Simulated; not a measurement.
# SSc, a composed functional: a self-consistent calculation at fixed positions

Program: an electronic-structure code (development build), plane waves with its own PAW datasets. The cell is a known structure type with other elements put in, at an estimated volume. It was generated, and needn't be a real material.

## Input

Lengths are in Å, energies in eV and positions fractional. Keys for the starting density, mixing and convergence are left out.

```yaml
crystal:
  lattice:
    - [0.0, 2.600363, 2.600363]
    - [2.600363, 0.0, 2.600363]
    - [2.600363, 2.600363, 0.0]
  atoms:
    - { symbol: S, position: [0.5, 0.5, 0.5] }
    - { symbol: Sc, position: [0.0, 0.0, 0.0] }
kpoints:
  mp_grid: { grid: [6, 6, 6], shift: [0.0, 0.0, 0.0] }
magnetization:
  spin_polarized: false
scf:
  occupations: { method: fermi_dirac }
  lower_state_search: "off"
hamiltonian:
  pseudopotentials: { kind: paw }
  xc: { exchange: pbe, correlation: vwn5 }
basis:
  ecutwfc: 420
```

## Result

- Free energy: -3080.7457 eV per cell, -1540.3729 eV per atom (its zero depends on the PAW datasets)
- Energy extrapolated to zero smearing: -3080.7294 eV per cell
- Valence electrons: 17
- k-points at the start of the run: 16
- Spin: not polarised

Electrons near each atom are the smooth valence density's integral over a sphere (radii in Å: S 1.32, Sc 1.40). The spheres may overlap, only waves up to 11 Å⁻¹ are summed, and the values aren't ionic charges.

| Atom | Electrons |
|---|---|
| S 1 | 5.62 |
| Sc 2 | 9.71 |

Long-wave Fourier components of the smooth valence density, as its integral over the cell times exp(-iG·r), in electrons:

| h k l | d, Å | Re | Im |
|---|---|---|---|
| 0 0 1 | 3.003 | 3.65 | 0.00 |
| 0 1 0 | 3.003 | 3.65 | 0.00 |
| 1 0 0 | 3.003 | 3.65 | 0.00 |
| 1 1 1 | 3.003 | 3.65 | 0.00 |
| 0 1 1 | 2.600 | 7.63 | 0.00 |
| 1 0 1 | 2.600 | 7.63 | 0.00 |
| 1 1 0 | 2.600 | 7.63 | 0.00 |
| 0 1 -1 | 1.839 | 4.13 | 0.00 |
| 1 0 -1 | 1.839 | 4.13 | 0.00 |
| 1 1 2 | 1.839 | 4.13 | 0.00 |
| 1 2 1 | 1.839 | 4.13 | 0.00 |
| 1 -1 0 | 1.839 | 4.13 | 0.00 |
| 2 1 1 | 1.839 | 4.13 | 0.00 |
| 0 1 2 | 1.568 | 2.65 | 0.00 |

This state isn't known to be the ground state.
